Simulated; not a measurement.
# Ta2Fe2Te6, a composed functional: a self-consistent calculation at fixed positions

Program: an electronic-structure code (development build), plane waves with its own PAW datasets. The cell is a crystal's, with a point defect. It was generated, and needn't be a real material.

## Input

Lengths are in Å, energies in eV and positions fractional. Keys for the starting density, mixing and convergence are left out.

```yaml
crystal:
  lattice:
    - [7.481061, 0.066592, -0.06084]
    - [0.03259, 3.662546, -0.04981]
    - [-3.38094, -0.158761, 9.461572]
  atoms:
    - { symbol: Ta, position: [0.354694, 0.357908, 0.32201] }
    - { symbol: Fe, position: [0.671265, 0.853877, 0.66714] }
    - { symbol: Te, position: [0.943602, 0.414508, 0.193883] }
    - { symbol: Te, position: [0.042969, 0.868994, 0.81431] }
    - { symbol: Te, position: [0.468222, 0.858362, 0.148699] }
    - { symbol: Te, position: [0.535453, 0.321826, 0.834727] }
    - { symbol: Te, position: [0.719084, 0.350451, 0.519759] }
    - { symbol: Te, position: [0.29212, 0.889662, 0.497232] }
    - { symbol: Fe, position: [0.113313, 0.938366, 0.094564] }
    - { symbol: Ta, position: [0.868217, 0.369863, 0.895106] }
kpoints:
  mp_grid: { grid: [2, 4, 1], shift: [0, 0, 0] }
magnetization:
  spin_polarized: false
scf:
  occupations: { method: fermi_dirac, width: 0.121 }
hamiltonian:
  pseudopotentials: { kind: paw }
  xc:
    exchange: pbe
    correlation: pbe
    exx: [{ coeff: 0.158, omega: 0.996 }, { coeff: 0.13 }]
basis:
  ecutwfc: 420
```

## Result

The hybrid ran on the mesh above. Its free energy and density were then corrected to a 3×5×2 mesh, by adding the change that a PBE run showed between the two meshes.

- Free energy: -70713.6204 eV per cell, -7071.3620 eV per atom (its zero depends on the PAW datasets)
- Valence electrons: 154
- k-points at the start of the run: 6
- Spin: not polarised

Electrons near each atom are the smooth valence density's integral over a sphere (radii in Å: Ta 1.40, Fe 1.40, Te 1.40). The spheres may overlap, only waves up to 11 Å⁻¹ are summed, and the values aren't ionic charges.

| Atom | Electrons |
|---|---|
| Ta 1 | 11.13 |
| Fe 2 | 15.89 |
| Te 3 | 14.17 |
| Te 4 | 14.41 |
| Te 5 | 14.16 |
| Te 6 | 14.31 |
| Te 7 | 14.28 |
| Te 8 | 14.23 |
| Fe 9 | 15.83 |
| Ta 10 | 11.53 |

Long-wave Fourier components of the smooth valence density, as the integral over the cell of the density times exp(-iG·r), in electrons:

| h k l | d, Å | Re | Im |
|---|---|---|---|
| 0 0 1 | 9.431 | 7.02 | 3.47 |
| 1 0 0 | 7.024 | -2.31 | 4.50 |
| 1 0 -1 | 6.880 | 51.6 | -1.62 |
| 1 0 1 | 4.886 | -5.20 | -7.70 |
| 1 0 -2 | 4.742 | -5.99 | -5.09 |
| 0 0 2 | 4.716 | -8.49 | -10.7 |
| 2 0 -1 | 3.739 | 18.4 | 2.41 |
| 0 1 0 | 3.661 | 11.1 | 1.93 |
| 2 0 0 | 3.512 | 9.81 | -5.36 |
| 0 1 -1 | 3.445 | 7.12 | -5.91 |
| 2 0 -2 | 3.440 | -14.7 | -5.43 |
| 1 0 2 | 3.410 | 3.81 | -4.91 |
| 0 1 1 | 3.382 | -0.91 | 5.98 |
| 1 0 -3 | 3.328 | 11.3 | 5.81 |

This state isn't known to be the ground state. Spin polarisation was switched off, and a magnetic state may lie much lower.
